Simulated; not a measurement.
# Tl3AsS3, PBE: a self-consistent calculation at fixed positions

Program: an electronic-structure code (development build), plane waves with its own PAW datasets. The cell is strained, with displaced atoms. It was generated, and needn't be a real material.

## Input

Lengths are in Å, energies in eV and positions fractional. Keys for the starting density, mixing and convergence are left out.

```yaml
crystal:
  lattice:
    - [5.966484, -0.036158, -0.012683]
    - [-1.666347, 5.690991, -0.024671]
    - [-1.629779, -2.154427, 5.378041]
  atoms:
    - { symbol: Tl, position: [0.997128, 0.977294, 0.592804] }
    - { symbol: Tl, position: [0.628017, 0.006463, 0.007806] }
    - { symbol: Tl, position: [0.99229, 0.622908, 0.986171] }
    - { symbol: As, position: [0.442842, 0.453799, 0.441505] }
    - { symbol: S, position: [0.413001, 0.445162, 0.060911] }
    - { symbol: S, position: [0.067429, 0.402533, 0.417962] }
    - { symbol: S, position: [0.457683, 0.070519, 0.46018] }
kpoints:
  mp_grid: { grid: [4, 4, 4], shift: [0.0, 0.5, 0.0] }
magnetization:
  spin_polarized: false
scf:
  occupations: { method: fermi_dirac }
  lower_state_search: "off"
hamiltonian:
  pseudopotentials: { kind: paw }
  xc: pbe
basis:
  ecutwfc: 420
```

## Result

- Free energy: -41896.6283 eV per cell, -5985.2326 eV per atom (its zero depends on the PAW datasets)
- Energy extrapolated to zero smearing: -41896.6276 eV per cell
- Valence electrons: 72
- k-points at the start of the run: 32
- Spin: not polarised

Electrons near each atom are the smooth valence density's integral over a sphere (radii in Å: Tl 1.40, As 1.40, S 1.32). The spheres may overlap, only waves up to 11 Å⁻¹ are summed, and the values aren't ionic charges.

| Atom | Electrons |
|---|---|
| Tl 1 | 11.18 |
| Tl 2 | 11.18 |
| Tl 3 | 11.16 |
| As 4 | 14.29 |
| S 5 | 5.30 |
| S 6 | 5.41 |
| S 7 | 5.24 |

Long-wave Fourier components of the smooth valence density, as its integral over the cell times exp(-iG·r), in electrons:

| h k l | d, Å | Re | Im |
|---|---|---|---|
| 0 0 1 | 5.364 | -4.33 | -3.72 |
| 1 0 0 | 5.293 | -2.88 | -1.94 |
| 0 1 0 | 5.259 | -3.18 | -1.64 |
| 1 0 -1 | 4.776 | 6.19 | 0.78 |
| 1 -1 0 | 4.771 | 7.12 | 1.03 |
| 0 1 -1 | 4.762 | 6.15 | 0.34 |
| 1 -1 1 | 3.569 | -18.5 | 0.66 |
| 1 -1 -1 | 3.560 | -24.0 | -0.52 |
| 1 1 -1 | 3.511 | -20.3 | 3.82 |
| 1 0 1 | 3.210 | 0.56 | 18.0 |
| 0 1 1 | 3.199 | -1.41 | 16.7 |
| 1 1 0 | 3.166 | 1.13 | 19.8 |
| 1 0 -2 | 2.869 | -7.71 | 8.85 |
| 0 1 -2 | 2.868 | -6.25 | 13.0 |

This state isn't known to be the ground state.
